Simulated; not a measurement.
# V4H8, r2SCAN: a self-consistent calculation at fixed positions

Program: an electronic-structure code (development build), plane waves with its own PAW datasets. The cell is a slab in vacuum. It was generated, and needn't be a real material.

## Input

Lengths are in Å, energies in eV and positions fractional. Keys for the starting density, mixing and convergence are left out.

```yaml
crystal:
  lattice:
    - [3.02213, 0.0, 0.0]
    - [1.472247, 2.613067, 0.0]
    - [0.0, 0.0, 22.4903]
  atoms:
    - { symbol: V, position: [0.147436, 0.155681, 0.04342] }
    - { symbol: V, position: [0.476901, 0.52977, 0.172222] }
    - { symbol: V, position: [0.8467, 0.869676, 0.272278] }
    - { symbol: V, position: [0.201956, 0.206973, 0.38137] }
    - { symbol: H, position: [0.447148, 0.521559, 0.077894] }
    - { symbol: H, position: [0.793229, 0.849976, 0.189474] }
    - { symbol: H, position: [0.080078, 0.246834, 0.299894] }
    - { symbol: H, position: [0.462965, 0.557591, 0.41334] }
    - { symbol: H, position: [0.846901, 0.824125, 0.023802] }
    - { symbol: H, position: [0.127457, 0.185133, 0.14259] }
    - { symbol: H, position: [0.50112, 0.501067, 0.239627] }
    - { symbol: H, position: [0.824249, 0.866059, 0.34981] }
kpoints:
  mp_grid: { grid: [7, 7, 1], shift: [0.0, 0.5, 0.0] }
magnetization:
  spin_polarized: false
scf:
  occupations: { method: fermi_dirac }
  lower_state_search: "off"
hamiltonian:
  pseudopotentials: { kind: paw }
  xc: r2scan
basis:
  ecutwfc: 500
```

## Result

- Free energy: -11795.8516 eV per cell, -982.9876 eV per atom (its zero depends on the PAW datasets)
- Energy extrapolated to zero smearing: -11795.7389 eV per cell
- Valence electrons: 60
- k-points at the start of the run: 25
- Spin: not polarised

Electrons near each atom are the smooth valence density's integral over a sphere (radii in Å: V 1.40, H 0.66). The spheres may overlap, only waves up to 11 Å⁻¹ are summed, and the values aren't ionic charges.

| Atom | Electrons |
|---|---|
| V 1 | 12.17 |
| V 2 | 12.72 |
| V 3 | 12.59 |
| V 4 | 12.25 |
| H 5 | 0.71 |
| H 6 | 0.79 |
| H 7 | 0.78 |
| H 8 | 0.72 |
| H 9 | 0.76 |
| H 10 | 0.72 |
| H 11 | 0.84 |
| H 12 | 0.77 |

Long-wave Fourier components of the smooth valence density, as its integral over the cell times exp(-iG·r), in electrons:

| h k l | d, Å | Re | Im |
|---|---|---|---|
| 0 0 1 | 22.490 | 8.35 | -41.9 |
| 0 0 2 | 11.245 | -8.39 | -1.41 |
| 0 0 3 | 7.497 | 9.28 | -7.01 |
| 0 0 4 | 5.623 | -1.03 | -4.18 |
| 0 0 5 | 4.498 | 11.6 | -4.74 |
| 0 0 6 | 3.748 | 0.18 | -14.7 |
| 0 0 7 | 3.213 | 2.55 | -4.80 |
| 0 0 8 | 2.811 | 0.23 | -22.3 |
| 1 0 0 | 2.633 | 3.45 | -7.28 |
| 1 0 1 | 2.615 | -2.07 | -2.14 |
| 1 0 -1 | 2.615 | -0.11 | -1.21 |
| 0 1 0 | 2.613 | 3.32 | -5.62 |
| 1 1 0 | 2.599 | -2.22 | -3.30 |
| 0 1 1 | 2.596 | -1.19 | -1.29 |

This state isn't known to be the ground state.
